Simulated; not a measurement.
# Hg2Ce2Cs2Se6, PBE: a self-consistent calculation at fixed positions

Program: an electronic-structure code (development build), plane waves with its own PAW datasets. The cell is strained, with displaced atoms. It was generated, and needn't be a real material.

## Input

Lengths are in Å, energies in eV and positions fractional. Keys for the starting density, mixing and convergence are left out.

```yaml
crystal:
  lattice:
    - [4.251845, -0.11768, 0.097994]
    - [2.338109, -7.817954, 0.014642]
    - [-0.253657, -0.04932, -10.88099]
  atoms:
    - { symbol: Hg, position: [0.487328, 0.033482, 0.758676] }
    - { symbol: Hg, position: [0.516878, 0.912283, 0.266421] }
    - { symbol: Ce, position: [0.972538, 0.973906, 0.996455] }
    - { symbol: Ce, position: [0.962921, 0.002821, 0.482268] }
    - { symbol: Cs, position: [0.708906, 0.529488, 0.750901] }
    - { symbol: Cs, position: [0.289225, 0.497243, 0.252216] }
    - { symbol: Se, position: [0.395002, 0.246568, 0.956551] }
    - { symbol: Se, position: [0.664065, 0.742406, 0.454884] }
    - { symbol: Se, position: [0.569583, 0.751101, 0.060254] }
    - { symbol: Se, position: [0.404972, 0.228048, 0.567323] }
    - { symbol: Se, position: [0.037774, 0.867264, 0.734916] }
    - { symbol: Se, position: [0.965224, 0.135834, 0.245915] }
kpoints:
  mp_grid: { grid: [5, 3, 2], shift: [0.0, 0.0, 0.5] }
magnetization:
  spin_polarized: false
scf:
  occupations: { method: fermi_dirac }
  lower_state_search: "off"
hamiltonian:
  pseudopotentials: { kind: paw }
  xc: pbe
basis:
  ecutwfc: 420
```

## Result

- Free energy: -84946.1541 eV per cell, -7078.8462 eV per atom (its zero depends on the PAW datasets)
- Energy extrapolated to zero smearing: -84945.8719 eV per cell
- Valence electrons: 178
- k-points at the start of the run: 15
- Spin: not polarised

Electrons near each atom are the smooth valence density's integral over a sphere (radii in Å: Hg 1.40, Ce 1.40, Cs 1.40, Se 1.40). The spheres may overlap, only waves up to 11 Å⁻¹ are summed, and the values aren't ionic charges.

| Atom | Electrons |
|---|---|
| Hg 1 | 18.83 |
| Hg 2 | 18.84 |
| Ce 3 | 9.39 |
| Ce 4 | 9.43 |
| Cs 5 | 6.71 |
| Cs 6 | 6.72 |
| Se 7 | 15.02 |
| Se 8 | 15.17 |
| Se 9 | 15.19 |
| Se 10 | 15.15 |
| Se 11 | 15.32 |
| Se 12 | 15.16 |

Long-wave Fourier components of the smooth valence density, as its integral over the cell times exp(-iG·r), in electrons:

| h k l | d, Å | Re | Im |
|---|---|---|---|
| 0 0 1 | 10.872 | -1.68 | -0.48 |
| 0 1 0 | 7.750 | 60.9 | 8.35 |
| 0 1 1 | 6.343 | 7.09 | 0.70 |
| 0 1 -1 | 6.279 | -11.2 | -4.87 |
| 0 0 2 | 5.436 | -13.1 | -0.82 |
| 0 1 2 | 4.473 | -21.1 | -1.05 |
| 0 1 -2 | 4.428 | -19.1 | -6.04 |
| 1 1 0 | 4.152 | -26.4 | -0.46 |
| 1 0 0 | 4.037 | -33.2 | 4.27 |
| 1 1 -1 | 3.935 | 31.3 | 0.65 |
| 0 2 0 | 3.875 | -11.2 | 2.62 |
| 1 0 -1 | 3.844 | -14.3 | -4.75 |
| 1 1 1 | 3.825 | -21.6 | -5.46 |
| 1 0 1 | 3.727 | 5.45 | -8.14 |

This state isn't known to be the ground state.
